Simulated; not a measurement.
# KScS2, PBE: a self-consistent calculation at fixed positions

Program: an electronic-structure code (development build), plane waves with its own PAW datasets. The cell matches entry 2020007 of the Crystallography Open Database, at 1.009 times its volume per atom.

## Input

Lengths are in Å, energies in eV and positions fractional. Keys for the starting density, mixing and convergence are left out.

```yaml
crystal:
  lattice:
    - [3.822027, 0.0, 0.0]
    - [-1.911014, 3.309976, 0.0]
    - [0.0, -2.206648, 7.26138]
  atoms:
    - { symbol: K, position: [0.0, 0.0, 0.0] }
    - { symbol: Sc, position: [0.5, 0.0, 0.5] }
    - { symbol: S, position: [0.23113, 0.46226, 0.69339] }
    - { symbol: S, position: [0.76887, 0.53774, 0.30661] }
kpoints:
  mp_grid: { grid: [6, 6, 3], shift: [0.0, 0.5, 0.0] }
magnetization:
  spin_polarized: false
scf:
  occupations: { method: fermi_dirac }
  lower_state_search: "off"
hamiltonian:
  pseudopotentials: { kind: paw }
  xc: pbe
basis:
  ecutwfc: 420
```

## Result

- Free energy: -5484.8060 eV per cell, -1371.2015 eV per atom (its zero depends on the PAW datasets)
- Energy extrapolated to zero smearing: -5484.8060 eV per cell
- Valence electrons: 32
- k-points at the start of the run: 33
- Spin: not polarised

Electrons near each atom are the smooth valence density's integral over a sphere (radii in Å: K 1.40, Sc 1.40, S 1.32). The spheres may overlap, only waves up to 11 Å⁻¹ are summed, and the values aren't ionic charges.

| Atom | Electrons |
|---|---|
| K 1 | 7.88 |
| Sc 2 | 9.50 |
| S 3 | 5.40 |
| S 4 | 5.40 |

Long-wave Fourier components of the smooth valence density, as its integral over the cell times exp(-iG·r), in electrons:

| h k l | d, Å | Re | Im |
|---|---|---|---|
| 0 0 1 | 7.261 | -5.54 | 0.00 |
| 0 0 2 | 3.631 | 7.64 | 0.00 |
| 0 1 -1 | 3.272 | -0.49 | 0.00 |
| 1 0 0 | 3.272 | -0.49 | 0.00 |
| 1 -1 0 | 3.272 | -0.49 | 0.00 |
| 0 1 0 | 3.167 | 6.12 | 0.00 |
| 1 0 -1 | 3.167 | 6.12 | 0.00 |
| 1 -1 1 | 3.167 | 6.12 | 0.00 |
| 0 1 -2 | 2.829 | 15.0 | 0.00 |
| 1 0 1 | 2.829 | 15.0 | 0.00 |
| 1 -1 -1 | 2.829 | 15.0 | 0.00 |
| 0 1 1 | 2.636 | 1.15 | 0.00 |
| 1 0 -2 | 2.636 | 1.16 | 0.00 |
| 1 -1 2 | 2.636 | 1.16 | 0.00 |

This state isn't known to be the ground state.
